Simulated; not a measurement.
# O4ClBi2Dy, PBE: a self-consistent calculation at fixed positions

Program: an electronic-structure code (development build), plane waves with its own PAW datasets. The cell matches entry 1526497 of the Crystallography Open Database, at 0.977 times its volume per atom.

## Input

Lengths are in Å, energies in eV and positions fractional. Keys for the starting density, mixing and convergence are left out.

```yaml
crystal:
  lattice:
    - [3.825273, 0.0, 0.0]
    - [0.0, 3.825273, 0.0]
    - [0.0, 0.0, 8.823509]
  atoms:
    - { symbol: O, position: [0.5, 0.0, 0.842] }
    - { symbol: O, position: [0.0, 0.5, 0.842] }
    - { symbol: O, position: [0.5, 0.0, 0.158] }
    - { symbol: O, position: [0.0, 0.5, 0.158] }
    - { symbol: Cl, position: [0.0, 0.0, 0.5] }
    - { symbol: Bi, position: [0.5, 0.5, 0.7187] }
    - { symbol: Bi, position: [0.5, 0.5, 0.2813] }
    - { symbol: Dy, position: [0.0, 0.0, 0.0] }
kpoints:
  mp_grid: { grid: [5, 5, 2], shift: [0.0, 0.0, 0.5] }
magnetization:
  spin_polarized: false
scf:
  occupations: { method: fermi_dirac }
  lower_state_search: "off"
hamiltonian:
  pseudopotentials: { kind: paw }
  xc: pbe
basis:
  ecutwfc: 420
```

## Result

- Free energy: -38749.1126 eV per cell, -4843.6391 eV per atom (its zero depends on the PAW datasets)
- Energy extrapolated to zero smearing: -38748.7688 eV per cell
- Valence electrons: 81
- k-points at the start of the run: 6
- Spin: not polarised

Electrons near each atom are the smooth valence density's integral over a sphere (radii in Å: O 0.95, Cl 1.28, Bi 1.40, Dy 1.40). The spheres may overlap, only waves up to 11 Å⁻¹ are summed, and the values aren't ionic charges.

| Atom | Electrons |
|---|---|
| O 1 | 5.71 |
| O 2 | 5.71 |
| O 3 | 5.71 |
| O 4 | 5.71 |
| Cl 5 | 6.20 |
| Bi 6 | 12.80 |
| Bi 7 | 12.80 |
| Dy 8 | 17.96 |

Long-wave Fourier components of the smooth valence density, as its integral over the cell times exp(-iG·r), in electrons:

| h k l | d, Å | Re | Im |
|---|---|---|---|
| 0 0 1 | 8.823 | 19.6 | 0.00 |
| 0 0 2 | 4.412 | -7.45 | 0.00 |
| 0 1 1 | 3.510 | 13.4 | 0.00 |
| 0 1 -1 | 3.510 | 13.4 | 0.00 |
| 1 0 1 | 3.510 | 13.4 | 0.00 |
| 1 0 -1 | 3.510 | 13.4 | 0.00 |
| 0 1 2 | 2.890 | 29.5 | 0.00 |
| 0 1 -2 | 2.890 | 29.5 | 0.00 |
| 1 0 2 | 2.890 | 29.5 | 0.00 |
| 1 0 -2 | 2.890 | 29.5 | 0.00 |
| 1 1 0 | 2.705 | 11.8 | 0.00 |
| 1 -1 0 | 2.705 | 11.8 | 0.00 |
| 1 1 1 | 2.586 | -3.09 | 0.00 |
| 1 1 -1 | 2.586 | -3.09 | 0.00 |

This state isn't known to be the ground state.
